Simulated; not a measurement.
# Ho2Sb4, revPBE: a self-consistent calculation at fixed positions

Program: an electronic-structure code (development build), plane waves with its own PAW datasets. The cell is a known structure type with other elements put in, at an estimated volume. It was generated, and needn't be a real material.

## Input

Lengths are in Å, energies in eV and positions fractional. Keys for the starting density, mixing and convergence are left out.

```yaml
crystal:
  lattice:
    - [-2.534577, 4.056797, 4.347771]
    - [5.069155, 0.0, 0.0]
    - [2.534577, 4.056797, -4.347771]
  atoms:
    - { symbol: Ho, position: [0.3, 0.05, 0.2] }
    - { symbol: Ho, position: [0.7, 0.95, 0.8] }
    - { symbol: Sb, position: [0.89, 0.34, 0.21] }
    - { symbol: Sb, position: [0.29, 0.34, 0.61] }
    - { symbol: Sb, position: [0.11, 0.66, 0.79] }
    - { symbol: Sb, position: [0.71, 0.66, 0.39] }
kpoints:
  mp_grid: { grid: [3, 4, 3], shift: [0.0, 0.0, 0.0] }
magnetization:
  spin_polarized: false
scf:
  occupations: { method: fermi_dirac }
  lower_state_search: "off"
hamiltonian:
  pseudopotentials: { kind: paw }
  xc: revpbe
basis:
  ecutwfc: 420
```

## Result

- Free energy: -48615.4401 eV per cell, -8102.5733 eV per atom (its zero depends on the PAW datasets)
- Energy extrapolated to zero smearing: -48614.7213 eV per cell
- Valence electrons: 102
- k-points at the start of the run: 14
- Spin: not polarised

Electrons near each atom are the smooth valence density's integral over a sphere (radii in Å: Ho 1.40, Sb 1.40). The spheres may overlap, only waves up to 11 Å⁻¹ are summed, and the values aren't ionic charges.

| Atom | Electrons |
|---|---|
| Ho 1 | 18.84 |
| Ho 2 | 18.84 |
| Sb 3 | 13.10 |
| Sb 4 | 13.10 |
| Sb 5 | 13.10 |
| Sb 6 | 13.10 |

Long-wave Fourier components of the smooth valence density, as its integral over the cell times exp(-iG·r), in electrons:

| h k l | d, Å | Re | Im |
|---|---|---|---|
| 0 0 1 | 5.932 | -2.05 | 0.00 |
| 1 0 0 | 5.932 | 2.05 | 0.00 |
| 0 1 0 | 4.379 | 7.06 | 0.00 |
| 1 -1 -1 | 4.379 | 7.06 | 0.00 |
| 1 0 -1 | 4.348 | 7.36 | 0.00 |
| 1 0 1 | 4.057 | 3.30 | 0.00 |
| 0 1 -1 | 3.057 | 26.2 | 0.00 |
| 1 1 0 | 3.057 | -26.2 | 0.00 |
| 1 -1 -2 | 3.057 | 26.2 | 0.00 |
| 2 -1 -1 | 3.057 | -26.2 | 0.00 |
| 0 1 2 | 2.976 | -40.9 | 0.00 |
| 1 1 1 | 2.976 | -40.9 | 0.00 |
| 1 -1 1 | 2.976 | -40.9 | 0.00 |
| 2 -1 0 | 2.976 | -40.9 | 0.00 |

This state isn't known to be the ground state.
